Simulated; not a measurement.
# Se4AuIn2SbF6Na, r2SCAN: a self-consistent calculation at fixed positions

Program: an electronic-structure code (development build), plane waves with its own PAW datasets. The cell is a stack of two films. It was generated, and needn't be a real material.

## Input

Lengths are in Å, energies in eV and positions fractional. Keys for the starting density, mixing and convergence are left out.

```yaml
crystal:
  lattice:
    - [5.517245, -0.030114, -0.037781]
    - [2.788777, -5.702286, 0.013403]
    - [-0.07088, -0.060503, 10.365991]
  atoms:
    - { symbol: Se, position: [0.178628, 0.35114, 0.108242] }
    - { symbol: Se, position: [0.275072, 0.158737, 0.490484] }
    - { symbol: Se, position: [0.571408, 0.555457, 0.375387] }
    - { symbol: Se, position: [0.913442, 0.972906, 0.239408] }
    - { symbol: Au, position: [0.670616, 0.855402, 0.436127] }
    - { symbol: In, position: [0.601182, 0.05551, 0.045502] }
    - { symbol: In, position: [0.299877, 0.654534, 0.17933] }
    - { symbol: Sb, position: [0.851863, 0.024087, 0.719146] }
    - { symbol: F, position: [0.147891, 0.8992, 0.800326] }
    - { symbol: F, position: [0.721733, 0.330613, 0.805498] }
    - { symbol: F, position: [0.577842, 0.167243, 0.62869] }
    - { symbol: F, position: [0.971652, 0.729957, 0.627189] }
    - { symbol: F, position: [0.993924, 0.182022, 0.647646] }
    - { symbol: F, position: [0.7203, 0.885449, 0.80793] }
    - { symbol: Na, position: [0.527851, 0.678088, 0.903667] }
kpoints:
  mp_grid: { grid: [4, 3, 2], shift: [0.0, 0.0, 0.0] }
magnetization:
  spin_polarized: false
scf:
  occupations: { method: fermi_dirac, width: 0.1214 }
  lower_state_search: "off"
hamiltonian:
  pseudopotentials: { kind: paw }
  xc: r2scan
basis:
  ecutwfc: 500
```

## Result

- Free energy: -59138.1686 eV per cell, -3942.5446 eV per atom (its zero depends on the PAW datasets)
- Energy extrapolated to zero smearing: -59137.9881 eV per cell
- Valence electrons: 175
- k-points at the start of the run: 14
- Spin: not polarised

Electrons near each atom are the smooth valence density's integral over a sphere (radii in Å: Se 1.40, Au 1.40, In 1.40, Sb 1.40, F 0.96, Na 1.40). The spheres may overlap, only waves up to 11 Å⁻¹ are summed, and the values aren't ionic charges.

| Atom | Electrons |
|---|---|
| Se 1 | 15.17 |
| Se 2 | 15.02 |
| Se 3 | 15.17 |
| Se 4 | 15.20 |
| Au 5 | 18.04 |
| In 6 | 11.58 |
| In 7 | 11.79 |
| Sb 8 | 16.96 |
| F 9 | 6.97 |
| F 10 | 6.79 |
| F 11 | 7.01 |
| F 12 | 6.77 |
| F 13 | 6.97 |
| F 14 | 7.00 |
| Na 15 | 8.35 |

Long-wave Fourier components of the smooth valence density, as its integral over the cell times exp(-iG·r), in electrons:

| h k l | d, Å | Re | Im |
|---|---|---|---|
| 0 0 1 | 10.365 | -15.4 | -5.10 |
| 0 1 0 | 5.687 | 34.6 | 4.68 |
| 0 0 2 | 5.182 | -9.36 | -6.22 |
| 0 1 1 | 5.010 | -2.63 | 16.9 |
| 1 1 0 | 4.985 | 0.90 | 17.6 |
| 0 1 -1 | 4.961 | -20.8 | -20.3 |
| 1 0 0 | 4.942 | -7.74 | 19.7 |
| 1 1 -1 | 4.505 | 9.29 | 1.13 |
| 1 0 -1 | 4.492 | 20.8 | -21.9 |
| 1 1 1 | 4.479 | 11.5 | 16.5 |
| 1 0 1 | 4.431 | -16.1 | -0.71 |
| 0 1 2 | 3.853 | -35.8 | -17.7 |
| 0 1 -2 | 3.808 | 21.4 | -3.34 |
| 1 0 -2 | 3.608 | -5.94 | 16.0 |

This state isn't known to be the ground state.
